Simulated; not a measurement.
# ScSi15C16, r2SCAN: a self-consistent calculation at fixed positions

Program: an electronic-structure code (development build), plane waves with its own PAW datasets. The cell is a crystal's, with a point defect. It was generated, and needn't be a real material.

## Input

Lengths are in Å, energies in eV and positions fractional. Keys for the starting density, mixing and convergence are left out.

```yaml
crystal:
  lattice:
    - [-4.36042901, 4.36042901, 4.36042901]
    - [4.36042901, -4.36042901, 4.36042901]
    - [4.36042901, 4.36042901, -4.36042901]
  atoms:
    - { symbol: Sc, position: [0.0, 0.0, 0.0] }
    - { symbol: Si, position: [0.0, 0.25, 0.75] }
    - { symbol: Si, position: [0.0, 0.5, 0.5] }
    - { symbol: Si, position: [0.0, 0.75, 0.25] }
    - { symbol: Si, position: [0.25, 0.0, 0.75] }
    - { symbol: Si, position: [0.25, 0.25, 0.5] }
    - { symbol: Si, position: [0.25, 0.5, 0.25] }
    - { symbol: Si, position: [0.25, 0.75, 0.0] }
    - { symbol: Si, position: [0.5, 0.0, 0.5] }
    - { symbol: Si, position: [0.5, 0.25, 0.25] }
    - { symbol: Si, position: [0.5, 0.5, 0.0] }
    - { symbol: Si, position: [0.5, 0.75, 0.75] }
    - { symbol: Si, position: [0.75, 0.0, 0.25] }
    - { symbol: Si, position: [0.75, 0.25, 0.0] }
    - { symbol: Si, position: [0.75, 0.5, 0.75] }
    - { symbol: Si, position: [0.75, 0.75, 0.5] }
    - { symbol: C, position: [0.25, 0.25, 0.25], spin: 0.25 }
    - { symbol: C, position: [0.25, 0.5, 0.0] }
    - { symbol: C, position: [0.25, 0.75, 0.75] }
    - { symbol: C, position: [0.25, 0.0, 0.5] }
    - { symbol: C, position: [0.5, 0.25, 0.0] }
    - { symbol: C, position: [0.5, 0.5, 0.75] }
    - { symbol: C, position: [0.5, 0.75, 0.5] }
    - { symbol: C, position: [0.5, 0.0, 0.25] }
    - { symbol: C, position: [0.75, 0.25, 0.75] }
    - { symbol: C, position: [0.75, 0.5, 0.5] }
    - { symbol: C, position: [0.75, 0.75, 0.25] }
    - { symbol: C, position: [0.75, 0.0, 0.0], spin: 0.25 }
    - { symbol: C, position: [0.0, 0.25, 0.5] }
    - { symbol: C, position: [0.0, 0.5, 0.25] }
    - { symbol: C, position: [0.0, 0.75, 0.0], spin: 0.25 }
    - { symbol: C, position: [0.0, 0.0, 0.75], spin: 0.25 }
kpoints:
  mp_grid: { grid: [3, 3, 3], shift: [0.0, 0.0, 0.0] }
magnetization:
  spin_polarized: true
scf:
  occupations: { method: fermi_dirac, width: 0.0117 }
hamiltonian:
  pseudopotentials: { kind: paw }
  xc: r2scan
basis:
  ecutwfc: 500
```

## Result

- Free energy: -15757.3086 eV per cell, -492.4159 eV per atom (its zero depends on the PAW datasets)
- Energy extrapolated to zero smearing: -15757.3009 eV per cell
- Valence electrons: 135
- k-points at the start of the run: 4
- Spin: collinear
- Total spin moment of the cell: about 1.0 μB

Electrons near each atom are the smooth valence density's integral over a sphere (radii in Å: Sc 1.40, Si 1.40, C 1.06). The spheres may overlap, only waves up to 11 Å⁻¹ are summed, and the values aren't ionic charges. The spin moments are the program's own, from other spheres that don't overlap.

| Atom | Electrons | Spin moment, μB |
|---|---|---|
| Sc 1 | 11.29 | 0.09 |
| Si 2 | 4.52 | 0.00 |
| Si 3 | 4.51 | 0.00 |
| Si 4 | 4.52 | 0.00 |
| Si 5 | 4.52 | 0.00 |
| Si 6 | 4.52 | 0.00 |
| Si 7 | 4.52 | 0.00 |
| Si 8 | 4.52 | 0.00 |
| Si 9 | 4.51 | 0.00 |
| Si 10 | 4.52 | 0.00 |
| Si 11 | 4.51 | 0.00 |
| Si 12 | 4.52 | 0.00 |
| Si 13 | 4.52 | 0.00 |
| Si 14 | 4.52 | 0.00 |
| Si 15 | 4.52 | 0.00 |
| Si 16 | 4.52 | 0.00 |
| C 17 | 4.31 | 0.09 |
| C 18 | 4.28 | 0.02 |
| C 19 | 4.28 | 0.02 |
| C 20 | 4.28 | 0.02 |
| C 21 | 4.28 | 0.02 |
| C 22 | 4.28 | 0.02 |
| C 23 | 4.28 | 0.02 |
| C 24 | 4.28 | 0.02 |
| C 25 | 4.28 | 0.02 |
| C 26 | 4.28 | 0.02 |
| C 27 | 4.28 | 0.02 |
| C 28 | 4.31 | 0.09 |
| C 29 | 4.28 | 0.02 |
| C 30 | 4.28 | 0.02 |
| C 31 | 4.31 | 0.09 |
| C 32 | 4.31 | 0.09 |

Long-wave Fourier components of the smooth valence density, as its integral over the cell times exp(-iG·r), in electrons:

| h k l | d, Å | Re | Im |
|---|---|---|---|
| 0 0 1 | 6.167 | 6.58 | 0.00 |
| 0 1 0 | 6.167 | 6.58 | 0.00 |
| 0 1 -1 | 6.167 | 6.58 | 0.00 |
| 1 0 0 | 6.167 | 6.58 | 0.00 |
| 1 0 -1 | 6.167 | 6.58 | 0.00 |
| 1 -1 0 | 6.167 | 6.58 | 0.00 |
| 1 1 -1 | 4.360 | 6.15 | 0.00 |
| 1 -1 1 | 4.360 | 6.15 | 0.00 |
| 1 -1 -1 | 4.360 | 6.15 | 0.00 |
| 0 1 1 | 3.560 | 5.83 | 0.04 |
| 0 1 -2 | 3.560 | 5.83 | 0.04 |
| 1 0 1 | 3.560 | 5.83 | 0.04 |
| 1 0 -2 | 3.560 | 5.83 | 0.04 |
| 1 -2 0 | 3.560 | 5.83 | 0.04 |

This state isn't known to be the ground state.
